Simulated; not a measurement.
# Li4Ca4O8, a composed functional: a self-consistent calculation at fixed positions

Program: an electronic-structure code (development build), plane waves with its own PAW datasets. The cell is a known structure type with other elements put in, then strained and with its atoms displaced. It was generated, and needn't be a real material.

## Input

Lengths are in Å, energies in eV and positions fractional. Keys for the starting density, mixing and convergence are left out.

```yaml
crystal:
  lattice:
    - [5.943866, -0.01204, 0.087334]
    - [-0.012168, 6.249098, 0.232942]
    - [-2.827932, 0.210839, 5.491052]
  atoms:
    - { symbol: Li, position: [0.209372, 0.651621, 0.997469] }
    - { symbol: Li, position: [0.75445, 0.162753, 0.521361] }
    - { symbol: Li, position: [0.724879, 0.364742, 0.972127] }
    - { symbol: Li, position: [0.29256, 0.844795, 0.524904] }
    - { symbol: Ca, position: [0.198388, 0.140998, 0.987931] }
    - { symbol: Ca, position: [0.752257, 0.620871, 0.490112] }
    - { symbol: Ca, position: [0.734199, 0.875237, 0.995356] }
    - { symbol: Ca, position: [0.283274, 0.342615, 0.508756] }
    - { symbol: O, position: [0.039637, 0.139327, 0.233223] }
    - { symbol: O, position: [0.957626, 0.674875, 0.271562] }
    - { symbol: O, position: [0.993558, 0.845921, 0.780451] }
    - { symbol: O, position: [0.043953, 0.35422, 0.724971] }
    - { symbol: O, position: [0.439205, 0.139998, 0.784906] }
    - { symbol: O, position: [0.51513, 0.632568, 0.750644] }
    - { symbol: O, position: [0.524803, 0.889727, 0.225624] }
    - { symbol: O, position: [0.429541, 0.402516, 0.236343] }
kpoints:
  mp_grid: { grid: [4, 3, 3], shift: [0.5, 0.5, 0.5] }
magnetization:
  spin_polarized: false
scf:
  occupations: { method: cold, width: 0.0147 }
  lower_state_search: "off"
hamiltonian:
  pseudopotentials: { kind: paw }
  xc: { exchange: r2scan, correlation: pbe }
basis:
  ecutwfc: 500
```

## Result

- Free energy: -12663.4687 eV per cell, -791.4668 eV per atom (its zero depends on the PAW datasets)
- Energy extrapolated to zero smearing: -12663.4690 eV per cell
- Valence electrons: 100
- k-points at the start of the run: 18
- Spin: not polarised

Electrons near each atom are the smooth valence density's integral over a sphere (radii in Å: Li 1.40, Ca 1.40, O 0.95). The spheres may overlap, only waves up to 11 Å⁻¹ are summed, and the values aren't ionic charges.

| Atom | Electrons |
|---|---|
| Li 1 | 3.33 |
| Li 2 | 2.65 |
| Li 3 | 2.74 |
| Li 4 | 2.95 |
| Ca 5 | 9.17 |
| Ca 6 | 8.74 |
| Ca 7 | 8.96 |
| Ca 8 | 9.07 |
| O 9 | 5.60 |
| O 10 | 5.60 |
| O 11 | 5.59 |
| O 12 | 5.68 |
| O 13 | 5.67 |
| O 14 | 5.60 |
| O 15 | 5.53 |
| O 16 | 5.58 |

Long-wave Fourier components of the smooth valence density, as its integral over the cell times exp(-iG·r), in electrons:

| h k l | d, Å | Re | Im |
|---|---|---|---|
| 0 1 0 | 6.236 | 0.49 | -0.59 |
| 0 0 1 | 5.521 | 2.74 | 1.85 |
| 1 0 0 | 5.322 | 0.35 | -3.82 |
| 1 0 -1 | 5.144 | -0.70 | -0.29 |
| 0 1 1 | 4.295 | 18.6 | 0.03 |
| 1 1 0 | 4.110 | -18.7 | -0.92 |
| 1 -1 -1 | 4.049 | -0.21 | 4.59 |
| 1 -1 0 | 3.990 | 23.4 | 0.18 |
| 0 1 -1 | 3.989 | 14.1 | 1.14 |
| 1 1 -1 | 3.892 | -0.52 | -0.21 |
| 1 0 1 | 3.187 | 2.86 | -0.52 |
| 0 2 0 | 3.118 | -11.0 | 0.05 |
| 1 0 -2 | 3.073 | 1.60 | 2.55 |
| 2 0 -1 | 2.970 | 0.41 | -8.67 |

This state isn't known to be the ground state.
